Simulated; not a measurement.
# CuCe7O16, PBE +U: a self-consistent calculation at fixed positions

Program: an electronic-structure code (development build), plane waves with its own PAW datasets. The cell is a crystal's, with a point defect. It was generated, and needn't be a real material.

## Input

Lengths are in Å, energies in eV and positions fractional. Keys for the starting density, mixing and convergence are left out.

```yaml
crystal:
  lattice:
    - [0.0, 5.42482161, 5.42482161]
    - [5.42482161, 0.0, 5.42482161]
    - [5.42482161, 5.42482161, 0.0]
  atoms:
    - { symbol: Cu, position: [0.0, 0.0, 0.0], spin: 1.0 }
    - { symbol: Ce, position: [0.0, 0.0, 0.5] }
    - { symbol: Ce, position: [0.0, 0.5, 0.0] }
    - { symbol: Ce, position: [0.0, 0.5, 0.5] }
    - { symbol: Ce, position: [0.5, 0.0, 0.0] }
    - { symbol: Ce, position: [0.5, 0.0, 0.5] }
    - { symbol: Ce, position: [0.5, 0.5, 0.0] }
    - { symbol: Ce, position: [0.5, 0.5, 0.5] }
    - { symbol: O, position: [0.125531504, 0.125531504, 0.125531504] }
    - { symbol: O, position: [0.125531504, 0.125531504, 0.623405489] }
    - { symbol: O, position: [0.125531504, 0.623405489, 0.125531504] }
    - { symbol: O, position: [0.125, 0.625, 0.625] }
    - { symbol: O, position: [0.623405489, 0.125531504, 0.125531504] }
    - { symbol: O, position: [0.625, 0.125, 0.625] }
    - { symbol: O, position: [0.625, 0.625, 0.125] }
    - { symbol: O, position: [0.625, 0.625, 0.625] }
    - { symbol: O, position: [0.375, 0.375, 0.375] }
    - { symbol: O, position: [0.375, 0.375, 0.875] }
    - { symbol: O, position: [0.375, 0.875, 0.375] }
    - { symbol: O, position: [0.376594511, 0.874468496, 0.874468496] }
    - { symbol: O, position: [0.875, 0.375, 0.375] }
    - { symbol: O, position: [0.874468496, 0.376594511, 0.874468496] }
    - { symbol: O, position: [0.874468496, 0.874468496, 0.376594511] }
    - { symbol: O, position: [0.874468496, 0.874468496, 0.874468496] }
kpoints:
  mp_grid: { grid: [3, 3, 3], shift: [0.0, 0.0, 0.0] }
magnetization:
  spin_polarized: true
scf:
  occupations: { method: fermi_dirac, width: 0.0194 }
hamiltonian:
  pseudopotentials: { kind: paw }
  xc: pbe
  hubbard:
    projectors: all-electron-ortho-atomic
    sites: [{ species: Cu, l: d, u_eff: 6.0 }]
basis:
  ecutwfc: 420
total_charge: -2
```

## Result

- Free energy: -61740.5731 eV per cell, -2572.5239 eV per atom (its zero depends on the PAW datasets)
- Energy extrapolated to zero smearing: -61740.5731 eV per cell
- Valence electrons: 201
- k-points at the start of the run: 14 (the crystal's symmetry wasn't imposed)
- Spin: collinear

Electrons near each atom are the smooth valence density's integral over a sphere (radii in Å: Cu 1.40, Ce 1.40, O 0.95). The spheres may overlap, only waves up to 11 Å⁻¹ are summed, and the values aren't ionic charges. The spin moments are the program's own, from other spheres that don't overlap.

| Atom | Electrons | Spin moment, μB |
|---|---|---|
| Cu 1 | 18.00 | 0.59 |
| Ce 2 | 9.51 | -0.01 |
| Ce 3 | 9.51 | -0.01 |
| Ce 4 | 9.51 | 0.01 |
| Ce 5 | 9.51 | 0.01 |
| Ce 6 | 9.51 | -0.01 |
| Ce 7 | 9.51 | -0.01 |
| Ce 8 | 9.56 | 0.00 |
| O 9 | 5.65 | 0.05 |
| O 10 | 5.65 | 0.05 |
| O 11 | 5.65 | 0.05 |
| O 12 | 5.71 | 0.00 |
| O 13 | 5.65 | 0.05 |
| O 14 | 5.71 | 0.00 |
| O 15 | 5.71 | 0.00 |
| O 16 | 5.71 | 0.00 |
| O 17 | 5.71 | 0.00 |
| O 18 | 5.71 | 0.00 |
| O 19 | 5.71 | 0.00 |
| O 20 | 5.65 | 0.05 |
| O 21 | 5.71 | 0.00 |
| O 22 | 5.65 | 0.05 |
| O 23 | 5.65 | 0.05 |
| O 24 | 5.65 | 0.05 |

Eigenvalues of the Hubbard occupation matrices (spin up; spin down):

- Cu 1 3d: 0.99 1.00 1.00 1.00 1.00; 0.43 0.99 0.99 1.00 1.00

Long-wave Fourier components of the smooth valence density, as its integral over the cell times exp(-iG·r), in electrons:

| h k l | d, Å | Re | Im |
|---|---|---|---|
| 0 0 1 | 6.264 | 8.22 | 0.00 |
| 0 1 0 | 6.264 | 8.22 | 0.00 |
| 1 0 0 | 6.264 | 8.22 | 0.00 |
| 1 1 1 | 6.264 | 8.22 | 0.00 |
| 0 1 1 | 5.425 | 8.29 | 0.00 |
| 1 0 1 | 5.425 | 8.31 | 0.00 |
| 1 1 0 | 5.425 | 8.31 | 0.00 |
| 0 1 -1 | 3.836 | 9.38 | 0.00 |
| 1 0 -1 | 3.836 | 9.38 | 0.00 |
| 1 1 2 | 3.836 | 9.38 | 0.00 |
| 1 -1 0 | 3.836 | 9.38 | 0.00 |
| 1 2 1 | 3.836 | 9.38 | 0.00 |
| 2 1 1 | 3.836 | 9.38 | 0.00 |
| 0 1 2 | 3.271 | 9.64 | 0.00 |

This state isn't known to be the ground state. An open f shell has many self-consistent states, and a run often ends in a higher one.
